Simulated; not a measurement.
# PbKF6Cs2, r2SCAN: a self-consistent calculation at fixed positions

Program: an electronic-structure code (development build), plane waves with its own PAW datasets. The cell is a known structure type with other elements put in, then strained and with its atoms displaced. It was generated, and needn't be a real material.

## Input

Lengths are in Å, energies in eV and positions fractional. Keys for the starting density, mixing and convergence are left out.

```yaml
crystal:
  lattice:
    - [0.090235, 4.729173, 4.807825]
    - [4.870624, 0.046296, 4.851764]
    - [4.862365, 4.764853, 0.054555]
  atoms:
    - { symbol: Pb, position: [0.992909, 0.00141, 0.01136] }
    - { symbol: K, position: [0.500055, 0.533133, 0.465804] }
    - { symbol: F, position: [0.762515, 0.22379, 0.230816] }
    - { symbol: F, position: [0.217795, 0.770559, 0.240279] }
    - { symbol: F, position: [0.235576, 0.765758, 0.769062] }
    - { symbol: F, position: [0.757276, 0.232899, 0.769992] }
    - { symbol: F, position: [0.226982, 0.227696, 0.77102] }
    - { symbol: F, position: [0.757522, 0.777279, 0.234794] }
    - { symbol: Cs, position: [0.267354, 0.241819, 0.236128] }
    - { symbol: Cs, position: [0.754835, 0.733075, 0.743538] }
kpoints:
  mp_grid: { grid: [4, 3, 3], shift: [0.0, 0.0, 0.5] }
magnetization:
  spin_polarized: false
scf:
  occupations: { method: fermi_dirac }
  lower_state_search: "off"
hamiltonian:
  pseudopotentials: { kind: paw }
  xc: r2scan
basis:
  ecutwfc: 500
```

## Result

- Free energy: -29703.2064 eV per cell, -2970.3206 eV per atom (its zero depends on the PAW datasets)
- Energy extrapolated to zero smearing: -29703.1424 eV per cell
- Valence electrons: 83
- k-points at the start of the run: 19
- Spin: not polarised

Electrons near each atom are the smooth valence density's integral over a sphere (radii in Å: Pb 1.40, K 1.40, F 0.96, Cs 1.40). The spheres may overlap, only waves up to 11 Å⁻¹ are summed, and the values aren't ionic charges.

| Atom | Electrons |
|---|---|
| Pb 1 | 12.00 |
| K 2 | 7.90 |
| F 3 | 6.72 |
| F 4 | 6.72 |
| F 5 | 6.68 |
| F 6 | 6.69 |
| F 7 | 6.69 |
| F 8 | 6.71 |
| Cs 9 | 6.67 |
| Cs 10 | 6.67 |

Long-wave Fourier components of the smooth valence density, as its integral over the cell times exp(-iG·r), in electrons:

| h k l | d, Å | Re | Im |
|---|---|---|---|
| 1 1 1 | 5.595 | 9.72 | -0.17 |
| 0 1 0 | 5.523 | 9.00 | 1.37 |
| 0 0 1 | 5.512 | 8.55 | -2.28 |
| 1 0 0 | 5.457 | 7.30 | 0.70 |
| 0 1 1 | 4.820 | 19.6 | -3.79 |
| 1 1 0 | 4.802 | 19.4 | -0.18 |
| 1 0 1 | 4.723 | 19.2 | 1.14 |
| 1 2 1 | 3.437 | 10.6 | -0.86 |
| 1 1 2 | 3.403 | 10.1 | 0.87 |
| 2 1 1 | 3.371 | 10.1 | -1.36 |
| 1 0 -1 | 3.368 | 9.64 | -0.77 |
| 0 1 -1 | 3.364 | 9.59 | -1.57 |
| 1 -1 0 | 3.345 | 9.74 | 0.55 |
| 1 2 2 | 2.931 | 0.32 | -1.33 |

This state isn't known to be the ground state.
